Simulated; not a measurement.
# NbRh3, a composed functional: a self-consistent calculation at fixed positions

Program: an electronic-structure code (development build), plane waves with its own PAW datasets. The cell is a known structure type with other elements put in, at an estimated volume. It was generated, and needn't be a real material.

## Input

Lengths are in Å, energies in eV and positions fractional. Keys for the starting density, mixing and convergence are left out.

```yaml
crystal:
  lattice:
    - [0.0, 3.48693361, 0.0]
    - [3.48693361, 0.0, 0.0]
    - [1.74346631, 1.74346631, -4.03645288]
  atoms:
    - { symbol: Nb, position: [0.0, 0.0, 0.0] }
    - { symbol: Rh, position: [0.5, 0.5, 0.0] }
    - { symbol: Rh, position: [0.25, 0.75, 0.5] }
    - { symbol: Rh, position: [0.75, 0.25, 0.5] }
kpoints:
  mp_grid: { grid: [6, 6, 5], shift: [0.5, 0.5, 0.5] }
magnetization:
  spin_polarized: false
scf:
  occupations: { method: fermi_dirac }
  lower_state_search: "off"
hamiltonian:
  pseudopotentials: { kind: paw }
  xc: { exchange: b88, correlation: none }
basis:
  ecutwfc: 420
```

## Result

- Free energy: -23569.7264 eV per cell, -5892.4316 eV per atom (its zero depends on the PAW datasets)
- Energy extrapolated to zero smearing: -23569.6741 eV per cell
- Valence electrons: 64
- k-points at the start of the run: 54
- Spin: not polarised

Electrons near each atom are the smooth valence density's integral over a sphere (radii in Å: Nb 1.40, Rh 1.40). The spheres may overlap, only waves up to 11 Å⁻¹ are summed, and the values aren't ionic charges.

| Atom | Electrons |
|---|---|
| Nb 1 | 12.14 |
| Rh 2 | 17.09 |
| Rh 3 | 17.07 |
| Rh 4 | 17.07 |

Long-wave Fourier components of the smooth valence density, as the integral over the cell of the density times exp(-iG·r), in electrons:

| h k l | d, Å | Re | Im |
|---|---|---|---|
| 0 0 1 | 4.037 | -4.18 | 0.00 |
| 0 1 0 | 3.201 | -3.96 | 0.00 |
| 0 1 1 | 3.201 | -3.96 | 0.00 |
| 1 0 0 | 3.201 | -3.96 | 0.00 |
| 1 0 1 | 3.201 | -3.96 | 0.00 |
| 1 1 1 | 2.466 | -3.54 | 0.00 |
| 1 -1 0 | 2.466 | -3.53 | 0.00 |
| 0 1 -1 | 2.130 | -3.19 | 0.00 |
| 1 0 2 | 2.130 | -3.19 | 0.00 |
| 0 1 2 | 2.130 | -3.19 | 0.00 |
| 1 0 -1 | 2.130 | -3.19 | 0.00 |
| 1 1 2 | 2.104 | 25.7 | 0.00 |
| 1 -1 1 | 2.104 | 25.7 | 0.00 |
| 1 -1 -1 | 2.104 | 25.7 | 0.00 |

This state isn't known to be the ground state.
